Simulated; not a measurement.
# F6MgPd, PBE with spin-orbit coupling: a self-consistent calculation at fixed positions

Program: an electronic-structure code (development build), plane waves with its own PAW datasets. The cell matches entry 1537398 of the Crystallography Open Database, at 0.988 times its volume per atom.

## Input

Lengths are in Å, energies in eV and positions fractional. Keys for the starting density, mixing and convergence are left out.

```yaml
crystal:
  lattice:
    - [2.479896, 4.295299, 0.0]
    - [-2.479896, 4.295299, 0.0]
    - [0.0, -2.863533, 4.475096]
  atoms:
    - { symbol: F, position: [0.244, 0.624, 0.775] }
    - { symbol: F, position: [0.907, 0.244, 0.775] }
    - { symbol: F, position: [0.624, 0.907, 0.775] }
    - { symbol: F, position: [0.756, 0.376, 0.225] }
    - { symbol: F, position: [0.093, 0.756, 0.225] }
    - { symbol: F, position: [0.376, 0.093, 0.225] }
    - { symbol: Mg, position: [0.5, 0.5, 0.5] }
    - { symbol: Pd, position: [0.0, 0.0, 0.0], spin: 1, spin_axis: [0.0, -0.53898, 0.84232] }
kpoints:
  mp_grid: { grid: [5, 5, 4], shift: [0.5, 0.5, 0.0] }
magnetization:
  noncollinear: true
  spin_orbit: true
scf:
  occupations: { method: cold, width: 0.1873 }
hamiltonian:
  pseudopotentials: { kind: paw_fr }
  xc: pbe
basis:
  ecutwfc: 420
```

## Result

- Free energy: -13748.5827 eV per cell, -1718.5728 eV per atom (its zero depends on the PAW datasets)
- Energy extrapolated to zero smearing: -13748.5827 eV per cell
- Valence electrons: 70
- k-points at the start of the run: 51
- Spin: spinor wavefunctions, with every site's spin moment under 0.01 μB

Electrons near each atom are the smooth valence density's integral over a sphere (radii in Å: F 0.96, Mg 1.40, Pd 1.40). The spheres may overlap, only waves up to 11 Å⁻¹ are summed, and the values aren't ionic charges.

| Atom | Electrons |
|---|---|
| F 1 | 6.77 |
| F 2 | 6.77 |
| F 3 | 6.77 |
| F 4 | 6.77 |
| F 5 | 6.77 |
| F 6 | 6.77 |
| Mg 7 | 9.37 |
| Pd 8 | 18.95 |

Long-wave Fourier components of the smooth valence density, as its integral over the cell times exp(-iG·r), in electrons:

| h k l | d, Å | Re | Im |
|---|---|---|---|
| 0 0 1 | 4.475 | 12.0 | 0.00 |
| 0 1 0 | 4.091 | 7.71 | 0.00 |
| 1 0 0 | 4.091 | 7.71 | 0.00 |
| 1 1 -1 | 4.091 | 7.71 | 0.00 |
| 0 1 -1 | 3.618 | 23.5 | 0.00 |
| 1 0 -1 | 3.618 | 23.5 | 0.00 |
| 1 1 0 | 3.618 | 23.5 | 0.00 |
| 0 1 1 | 2.645 | 14.5 | 0.00 |
| 1 0 1 | 2.645 | 14.5 | 0.00 |
| 1 1 -2 | 2.645 | 14.5 | 0.00 |
| 1 -1 0 | 2.480 | 2.04 | 0.00 |
| 1 2 -1 | 2.480 | 2.04 | 0.00 |
| 2 1 -1 | 2.480 | 2.04 | 0.00 |
| 0 1 -2 | 2.277 | 1.81 | 0.00 |

This state isn't known to be the ground state.
